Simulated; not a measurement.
# Fe2O6La2, PBE +U: a self-consistent calculation at fixed positions

Program: an electronic-structure code (development build), plane waves with its own PAW datasets. The cell matches entry 1542144 of the Crystallography Open Database, at 0.981 times its volume per atom.

## Input

Lengths are in Å, energies in eV and positions fractional. Keys for the starting density, mixing and convergence are left out.

```yaml
crystal:
  lattice:
    - [3.86492772, 0.0, 0.0]
    - [0.0, 7.72985545, 0.0]
    - [0.0, 0.0, 3.86492772]
  atoms:
    - { symbol: Fe, position: [0.5, 0.25, 0.5], spin: 4.0 }
    - { symbol: Fe, position: [0.5, 0.75, 0.5], spin: -4.0 }
    - { symbol: O, position: [0.5, 0.25, 0.0], spin: 0.0 }
    - { symbol: O, position: [0.5, 0.75, 0.0], spin: 0.0 }
    - { symbol: O, position: [0.0, 0.25, 0.5], spin: 0.0 }
    - { symbol: O, position: [0.0, 0.75, 0.5], spin: 0.0 }
    - { symbol: O, position: [0.5, 0.0, 0.5], spin: 0.0 }
    - { symbol: O, position: [0.5, 0.5, 0.5], spin: 0.0 }
    - { symbol: La, position: [0.0, 0.0, 0.0], spin: 0.0 }
    - { symbol: La, position: [0.0, 0.5, 0.0], spin: 0.0 }
kpoints:
  mp_grid: { grid: [5, 3, 5], shift: [0.0, 0.0, 0.0] }
magnetization:
  spin_polarized: true
scf:
  occupations: { method: tetrahedron }
hamiltonian:
  pseudopotentials: { kind: paw }
  xc: pbe
  hubbard:
    projectors: all-electron-ortho-atomic
    sites: [{ species: Fe, l: d, u_eff: 3.83 }]
basis:
  ecutwfc: 420
```

## Result

- Free energy: -24870.0910 eV per cell, -2487.0091 eV per atom (its zero depends on the PAW datasets)
- Valence electrons: 90
- k-points at the start of the run: 12
- Spin: collinear
- Total spin moment of the cell: about 0.0 μB

Electrons near each atom are the smooth valence density's integral over a sphere (radii in Å: Fe 1.40, O 0.95, La 1.40). The spheres may overlap, only waves up to 11 Å⁻¹ are summed, and the values aren't ionic charges. The spin moments are the program's own, from other spheres that don't overlap.

| Atom | Electrons | Spin moment, μB |
|---|---|---|
| Fe 1 | 16.59 | 3.83 |
| Fe 2 | 16.59 | -3.83 |
| O 3 | 5.76 | 0.19 |
| O 4 | 5.76 | -0.19 |
| O 5 | 5.76 | 0.19 |
| O 6 | 5.76 | -0.19 |
| O 7 | 5.75 | 0.00 |
| O 8 | 5.75 | 0.00 |
| La 9 | 8.10 | 0.00 |
| La 10 | 8.10 | 0.00 |

Long-wave Fourier components of the smooth valence density, as the integral over the cell of the density times exp(-iG·r), in electrons:

| h k l | d, Å | Re | Im |
|---|---|---|---|
| 0 2 0 | 3.865 | -24.1 | 0.00 |
| 0 0 1 | 3.865 | -24.0 | 0.00 |
| 1 0 0 | 3.865 | -24.0 | 0.00 |
| 0 2 1 | 2.733 | 19.4 | 0.00 |
| 0 2 -1 | 2.733 | 19.4 | 0.00 |
| 1 2 0 | 2.733 | 19.4 | 0.00 |
| 1 -2 0 | 2.733 | 19.4 | 0.00 |
| 1 0 1 | 2.733 | 19.4 | 0.00 |
| 1 0 -1 | 2.733 | 19.4 | 0.00 |
| 1 2 1 | 2.231 | 6.85 | 0.00 |
| 1 2 -1 | 2.231 | 6.85 | 0.00 |
| 1 -2 1 | 2.231 | 6.85 | 0.00 |
| 1 -2 -1 | 2.231 | 6.85 | 0.00 |
| 0 4 0 | 1.933 | 35.9 | 0.00 |

This state isn't known to be the ground state.
